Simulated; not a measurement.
# PtTi, BLYP with spin-orbit coupling: a self-consistent calculation at fixed positions

Program: an electronic-structure code (development build), plane waves with its own PAW datasets. The cell is a known structure type with other elements put in, at an estimated volume. It was generated, and needn't be a real material.

## Input

Lengths are in Å, energies in eV and positions fractional. Keys for the starting density, mixing and convergence are left out.

```yaml
crystal:
  lattice:
    - [2.794861, 0.0, 0.0]
    - [0.0, 2.794861, 0.0]
    - [0.0, 0.0, 3.926481]
  atoms:
    - { symbol: Pt, position: [0.0, 0.0, 0.0] }
    - { symbol: Ti, position: [0.5, 0.5, 0.5] }
kpoints:
  mp_grid: { grid: [6, 6, 5], shift: [0.0, 0.0, 0.5] }
magnetization:
  noncollinear: true
  spin_orbit: true
scf:
  occupations: { method: fermi_dirac, width: 0.0459 }
hamiltonian:
  pseudopotentials: { kind: paw_fr }
  xc: blyp
basis:
  ecutwfc: 420
```

## Result

- Free energy: -15091.8170 eV per cell, -7545.9085 eV per atom (its zero depends on the PAW datasets)
- Energy extrapolated to zero smearing: -15091.8083 eV per cell
- Valence electrons: 30
- k-points at the start of the run: 30
- Spin: spinor wavefunctions, with every site's spin moment under 0.01 μB

Electrons near each atom are the smooth valence density's integral over a sphere (radii in Å: Pt 1.40, Ti 1.40). The spheres may overlap, only waves up to 11 Å⁻¹ are summed, and the values aren't ionic charges.

| Atom | Electrons |
|---|---|
| Pt 1 | 17.18 |
| Ti 2 | 11.10 |

Long-wave Fourier components of the smooth valence density, as the integral over the cell of the density times exp(-iG·r), in electrons:

| h k l | d, Å | Re | Im |
|---|---|---|---|
| 0 0 1 | 3.926 | 4.45 | 0.00 |
| 0 1 0 | 2.795 | 3.25 | 0.00 |
| 1 0 0 | 2.795 | 3.25 | 0.00 |
| 0 1 1 | 2.277 | 13.4 | 0.00 |
| 0 1 -1 | 2.277 | 13.4 | 0.00 |
| 1 0 1 | 2.277 | 13.4 | 0.00 |
| 1 0 -1 | 2.277 | 13.4 | 0.00 |
| 1 1 0 | 1.976 | 10.9 | 0.00 |
| 1 -1 0 | 1.976 | 10.9 | 0.00 |
| 0 0 2 | 1.963 | 10.8 | 0.00 |
| 1 1 1 | 1.765 | 0.90 | 0.00 |
| 1 1 -1 | 1.765 | 0.90 | 0.00 |
| 1 -1 1 | 1.765 | 0.90 | 0.00 |
| 1 -1 -1 | 1.765 | 0.90 | 0.00 |

This state isn't known to be the ground state.
